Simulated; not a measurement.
# Fe4Sb8, a composed functional: a self-consistent calculation at fixed positions

Program: an electronic-structure code (development build), plane waves with its own PAW datasets. The cell is a crystal's, with a point defect. It was generated, and needn't be a real material.

## Input

Lengths are in Å, energies in eV and positions fractional. Keys for the starting density, mixing and convergence are left out.

```yaml
crystal:
  lattice:
    - [6.091418, 0.033639, -0.010294]
    - [0.033639, 6.099622, -0.014207]
    - [-0.010294, -0.014207, 6.071894]
  atoms:
    - { symbol: Fe, position: [0.000412, 0.997138, 0.007412] }
    - { symbol: Fe, position: [0.50513, 0.999759, 0.49536] }
    - { symbol: Fe, position: [0.492148, 0.495582, 0.002018] }
    - { symbol: Sb, position: [0.993755, 0.499782, 0.501363] }
    - { symbol: Sb, position: [0.390133, 0.387155, 0.394498] }
    - { symbol: Fe, position: [0.11203, 0.600388, 0.8834] }
    - { symbol: Sb, position: [0.881263, 0.107735, 0.607774] }
    - { symbol: Sb, position: [0.605919, 0.890998, 0.10231] }
    - { symbol: Sb, position: [0.617162, 0.623092, 0.610281] }
    - { symbol: Sb, position: [0.880987, 0.385524, 0.119242] }
    - { symbol: Sb, position: [0.106104, 0.896247, 0.382604] }
    - { symbol: Sb, position: [0.391424, 0.103528, 0.892754] }
kpoints:
  mp_grid: { grid: [3, 3, 3], shift: [0.5, 0.5, 0.0] }
magnetization:
  spin_polarized: false
scf:
  occupations: { method: fermi_dirac }
  lower_state_search: "off"
hamiltonian:
  pseudopotentials: { kind: paw }
  xc: { exchange: r2scan, correlation: pbesol }
basis:
  ecutwfc: 500
```

## Result

- Free energy: -70010.8580 eV per cell, -5834.2382 eV per atom (its zero depends on the PAW datasets)
- Energy extrapolated to zero smearing: -70010.6419 eV per cell
- Valence electrons: 184
- k-points at the start of the run: 14
- Spin: not polarised

Electrons near each atom are the smooth valence density's integral over a sphere (radii in Å: Fe 1.40, Sb 1.40). The spheres may overlap, only waves up to 11 Å⁻¹ are summed, and the values aren't ionic charges.

| Atom | Electrons |
|---|---|
| Fe 1 | 15.99 |
| Fe 2 | 16.14 |
| Fe 3 | 15.94 |
| Sb 4 | 13.85 |
| Sb 5 | 13.57 |
| Fe 6 | 15.63 |
| Sb 7 | 13.66 |
| Sb 8 | 13.64 |
| Sb 9 | 13.62 |
| Sb 10 | 13.45 |
| Sb 11 | 13.64 |
| Sb 12 | 13.62 |

Long-wave Fourier components of the smooth valence density, as its integral over the cell times exp(-iG·r), in electrons:

| h k l | d, Å | Re | Im |
|---|---|---|---|
| 0 1 0 | 6.099 | 1.97 | 0.68 |
| 1 0 0 | 6.091 | -1.35 | 0.59 |
| 0 0 1 | 6.072 | 2.94 | -0.17 |
| 1 1 0 | 4.334 | 0.47 | 2.94 |
| 0 1 -1 | 4.313 | -0.88 | 3.32 |
| 1 0 -1 | 4.307 | 1.49 | -3.73 |
| 0 1 1 | 4.293 | -5.46 | -1.66 |
| 1 0 1 | 4.293 | 3.27 | -2.99 |
| 1 -1 0 | 4.286 | -0.51 | 1.20 |
| 1 1 -1 | 3.537 | 14.4 | 5.09 |
| 1 1 1 | 3.518 | 8.83 | -1.21 |
| 1 -1 1 | 3.503 | 6.86 | -2.68 |
| 1 -1 -1 | 3.500 | 10.7 | 2.61 |
| 0 2 0 | 3.050 | 58.9 | -1.06 |

This state isn't known to be the ground state.
